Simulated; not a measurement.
# As8Pr4Ag4, PBE: a self-consistent calculation at fixed positions

Program: an electronic-structure code (development build), plane waves with its own PAW datasets. The cell is strained, with displaced atoms. It was generated, and needn't be a real material.

## Input

Lengths are in Å, energies in eV and positions fractional. Keys for the starting density, mixing and convergence are left out.

```yaml
crystal:
  lattice:
    - [21.602333, 0.1968, 0.051233]
    - [0.037511, 4.1094, 0.019845]
    - [0.009915, 0.020148, 4.159226]
  atoms:
    - { symbol: As, position: [0.013529, 0.215936, 0.238863] }
    - { symbol: As, position: [0.495141, 0.684911, 0.68234] }
    - { symbol: As, position: [0.50156, 0.28309, 0.319003] }
    - { symbol: As, position: [0.993922, 0.70814, 0.732456] }
    - { symbol: Pr, position: [0.106477, 0.262738, 0.753735] }
    - { symbol: Pr, position: [0.379241, 0.753593, 0.259596] }
    - { symbol: Pr, position: [0.622802, 0.240172, 0.800341] }
    - { symbol: Pr, position: [0.885824, 0.746504, 0.299724] }
    - { symbol: Ag, position: [0.248054, 0.290305, 0.258435] }
    - { symbol: Ag, position: [0.24312, 0.753353, 0.755333] }
    - { symbol: Ag, position: [0.74943, 0.249439, 0.280268] }
    - { symbol: Ag, position: [0.750548, 0.736726, 0.787979] }
    - { symbol: As, position: [0.338211, 0.240458, 0.761417] }
    - { symbol: As, position: [0.168359, 0.736457, 0.305161] }
    - { symbol: As, position: [0.833014, 0.260565, 0.758272] }
    - { symbol: As, position: [0.660286, 0.79185, 0.278461] }
kpoints:
  mp_grid: { grid: [1, 5, 4], shift: [0.5, 0.0, 0.0] }
magnetization:
  spin_polarized: false
scf:
  occupations: { method: fermi_dirac }
  lower_state_search: "off"
hamiltonian:
  pseudopotentials: { kind: paw }
  xc: pbe
basis:
  ecutwfc: 420
```

## Result

- Free energy: -96958.2562 eV per cell, -6059.8910 eV per atom (its zero depends on the PAW datasets)
- Energy extrapolated to zero smearing: -96957.3303 eV per cell
- Valence electrons: 248
- k-points at the start of the run: 11
- Spin: not polarised

Electrons near each atom are the smooth valence density's integral over a sphere (radii in Å: As 1.40, Pr 1.40, Ag 1.40). The spheres may overlap, only waves up to 11 Å⁻¹ are summed, and the values aren't ionic charges.

| Atom | Electrons |
|---|---|
| As 1 | 13.94 |
| As 2 | 14.07 |
| As 3 | 14.06 |
| As 4 | 13.90 |
| Pr 5 | 10.42 |
| Pr 6 | 10.39 |
| Pr 7 | 10.40 |
| Pr 8 | 10.37 |
| Ag 9 | 18.13 |
| Ag 10 | 18.14 |
| Ag 11 | 18.11 |
| Ag 12 | 18.11 |
| As 13 | 14.06 |
| As 14 | 14.18 |
| As 15 | 14.12 |
| As 16 | 14.12 |

Long-wave Fourier components of the smooth valence density, as its integral over the cell times exp(-iG·r), in electrons:

| h k l | d, Å | Re | Im |
|---|---|---|---|
| 1 0 0 | 21.599 | 1.14 | -0.54 |
| 2 0 0 | 10.800 | -37.8 | -2.58 |
| 3 0 0 | 7.200 | 0.41 | -3.25 |
| 4 0 0 | 5.400 | 51.2 | 1.03 |
| 5 0 0 | 4.320 | 4.96 | -6.38 |
| 0 0 1 | 4.159 | -15.0 | 0.75 |
| 0 1 0 | 4.109 | -10.5 | -0.84 |
| 1 0 1 | 4.088 | 3.55 | 4.73 |
| 1 0 -1 | 4.080 | 7.04 | 1.02 |
| 1 1 0 | 4.050 | 3.69 | 5.62 |
| 1 -1 0 | 4.023 | 1.32 | 3.86 |
| 2 0 1 | 3.887 | -22.6 | 1.27 |
| 2 0 -1 | 3.875 | 5.68 | 0.41 |
| 2 1 0 | 3.864 | 3.98 | -4.06 |

This state isn't known to be the ground state.
